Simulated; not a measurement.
# Pb4Ti4O12, PBE +U: a self-consistent calculation at fixed positions

Program: an electronic-structure code (development build), plane waves with its own PAW datasets. The cell is a known structure type with other elements put in, at an estimated volume. It was generated, and needn't be a real material.

## Input

Lengths are in Å, energies in eV and positions fractional. Keys for the starting density, mixing and convergence are left out.

```yaml
crystal:
  lattice:
    - [5.98009288, 0.0, 0.0]
    - [0.0, 3.02075903, -4.46708884]
    - [-1.1173119, -3.58515808, -8.93417768]
  atoms:
    - { symbol: Pb, position: [0.184, 0.342, 0.158] }
    - { symbol: Pb, position: [0.684, 0.342, 0.658] }
    - { symbol: Pb, position: [0.316, 0.658, 0.342] }
    - { symbol: Pb, position: [0.816, 0.658, 0.842] }
    - { symbol: Ti, position: [0.312, 0.156, 0.844] }
    - { symbol: Ti, position: [0.812, 0.156, 0.344] }
    - { symbol: Ti, position: [0.188, 0.844, 0.656] }
    - { symbol: Ti, position: [0.688, 0.844, 0.156] }
    - { symbol: O, position: [0.155, 0.97, 0.385] }
    - { symbol: O, position: [0.655, 0.97, 0.885] }
    - { symbol: O, position: [0.015, 0.54, 0.245] }
    - { symbol: O, position: [0.515, 0.54, 0.745] }
    - { symbol: O, position: [0.37, 0.26, 0.6] }
    - { symbol: O, position: [0.87, 0.26, 0.1] }
    - { symbol: O, position: [0.345, 0.03, 0.115] }
    - { symbol: O, position: [0.845, 0.03, 0.615] }
    - { symbol: O, position: [0.485, 0.46, 0.255] }
    - { symbol: O, position: [0.985, 0.46, 0.755] }
    - { symbol: O, position: [0.13, 0.74, 0.9] }
    - { symbol: O, position: [0.63, 0.74, 0.4] }
kpoints:
  mp_grid: { grid: [3, 4, 3], shift: [0.5, 0.5, 0.0] }
magnetization:
  spin_polarized: true
scf:
  occupations: { method: cold, width: 0.2428 }
hamiltonian:
  pseudopotentials: { kind: paw }
  xc: pbe
  hubbard:
    projectors: all-electron-ortho-atomic
    sites:
      - { species: Ti, l: d, u_eff: 1.96 }
      - { species: O, l: p, u_eff: 1.99 }
basis:
  ecutwfc: 420
```

## Result

- Free energy: -64411.4915 eV per cell, -3220.5746 eV per atom (its zero depends on the PAW datasets)
- Energy extrapolated to zero smearing: -64411.5012 eV per cell
- Valence electrons: 176
- k-points at the start of the run: 18 (the crystal's symmetry wasn't imposed)
- Spin: collinear
- Total spin moment of the cell: about 0.0 μB

Electrons near each atom are the smooth valence density's integral over a sphere (radii in Å: Pb 1.40, Ti 1.40, O 0.95). The spheres may overlap, only waves up to 11 Å⁻¹ are summed, and the values aren't ionic charges. The spin moments are the program's own, from other spheres that don't overlap.

| Atom | Electrons | Spin moment, μB |
|---|---|---|
| Pb 1 | 12.61 | 0.00 |
| Pb 2 | 12.61 | 0.00 |
| Pb 3 | 12.61 | 0.00 |
| Pb 4 | 12.61 | 0.00 |
| Ti 5 | 10.84 | 1.14 |
| Ti 6 | 10.84 | -1.14 |
| Ti 7 | 10.84 | -1.14 |
| Ti 8 | 10.84 | 1.14 |
| O 9 | 5.77 | 0.04 |
| O 10 | 5.77 | -0.04 |
| O 11 | 5.77 | 0.00 |
| O 12 | 5.77 | 0.00 |
| O 13 | 5.78 | -0.01 |
| O 14 | 5.78 | 0.01 |
| O 15 | 5.77 | -0.04 |
| O 16 | 5.77 | 0.04 |
| O 17 | 5.77 | 0.00 |
| O 18 | 5.77 | 0.00 |
| O 19 | 5.78 | 0.01 |
| O 20 | 5.78 | -0.01 |

Long-wave Fourier components of the smooth valence density, as the integral over the cell of the density times exp(-iG·r), in electrons:

| h k l | d, Å | Re | Im |
|---|---|---|---|
| 1 0 -1 | 5.106 | 12.8 | 0.00 |
| 1 0 1 | 4.467 | -2.51 | 0.00 |
| 0 1 0 | 4.467 | -2.61 | 0.00 |
| 0 1 2 | 4.467 | -2.56 | 0.00 |
| 0 0 2 | 3.987 | -39.9 | 0.00 |
| 1 -1 -1 | 3.987 | -39.9 | 0.00 |
| 1 1 1 | 3.987 | -40.0 | 0.00 |
| 2 0 0 | 2.961 | -30.5 | 0.00 |
| 1 1 -1 | 2.961 | -30.3 | 0.00 |
| 1 -1 -3 | 2.961 | -30.2 | 0.00 |
| 1 -1 1 | 2.696 | 31.0 | 0.00 |
| 1 1 3 | 2.696 | 31.0 | 0.00 |
| 0 2 2 | 2.696 | 30.7 | 0.00 |
| 1 0 -3 | 2.562 | -2.69 | 0.00 |

This state isn't known to be the ground state.
